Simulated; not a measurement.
# Si2C3, a composed functional: a self-consistent calculation at fixed positions

Program: an electronic-structure code (development build), plane waves with its own PAW datasets. The cell is a known structure type with other elements put in, at an estimated volume. It was generated, and needn't be a real material.

## Input

Lengths are in Å, energies in eV and positions fractional. Keys for the starting density, mixing and convergence are left out.

```yaml
crystal:
  lattice:
    - [2.429146, 2.363276, 0.0]
    - [2.429146, -2.363276, 0.0]
    - [-1.234002, 0.0, -4.860585]
  atoms:
    - { symbol: Si, position: [0.8087, 0.8087, 0.2011] }
    - { symbol: Si, position: [0.1913, 0.1913, 0.7989] }
    - { symbol: C, position: [0.2989, 0.2989, 0.2615] }
    - { symbol: C, position: [0.7011, 0.7011, 0.7385] }
    - { symbol: C, position: [0.5, 0.5, 0.5] }
kpoints:
  mp_grid: { grid: [5, 5, 4], shift: [0.0, 0.0, 0.5] }
magnetization:
  spin_polarized: false
scf:
  occupations: { method: fermi_dirac }
  lower_state_search: "off"
hamiltonian:
  pseudopotentials: { kind: paw }
  xc: { exchange: r2scan, correlation: pbe }
basis:
  ecutwfc: 500
```

## Result

- Free energy: -2025.2293 eV per cell, -405.0459 eV per atom (its zero depends on the PAW datasets)
- Energy extrapolated to zero smearing: -2025.1973 eV per cell
- Valence electrons: 20
- k-points at the start of the run: 30
- Spin: not polarised

Electrons near each atom are the smooth valence density's integral over a sphere (radii in Å: Si 1.40, C 1.06). The spheres may overlap, only waves up to 11 Å⁻¹ are summed, and the values aren't ionic charges.

| Atom | Electrons |
|---|---|
| Si 1 | 3.12 |
| Si 2 | 3.12 |
| C 3 | 4.11 |
| C 4 | 4.11 |
| C 5 | 4.60 |

Long-wave Fourier components of the smooth valence density, as its integral over the cell times exp(-iG·r), in electrons:

| h k l | d, Å | Re | Im |
|---|---|---|---|
| 0 0 1 | 4.861 | -2.26 | 0.00 |
| 0 1 0 | 3.336 | -3.11 | 0.00 |
| 1 0 0 | 3.336 | -3.11 | 0.00 |
| 0 1 -1 | 3.006 | 5.25 | 0.00 |
| 1 0 -1 | 3.006 | 5.25 | 0.00 |
| 0 1 1 | 2.551 | -0.69 | 0.00 |
| 1 0 1 | 2.551 | -0.69 | 0.00 |
| 0 0 2 | 2.430 | -2.53 | 0.00 |
| 1 -1 0 | 2.363 | 5.76 | 0.00 |
| 1 1 -1 | 2.359 | -3.95 | 0.00 |
| 1 1 0 | 2.354 | -1.66 | 0.00 |
| 0 1 -2 | 2.151 | -1.23 | 0.00 |
| 1 0 -2 | 2.151 | -1.23 | 0.00 |
| 1 -1 1 | 2.125 | -1.53 | 0.00 |

This state isn't known to be the ground state.
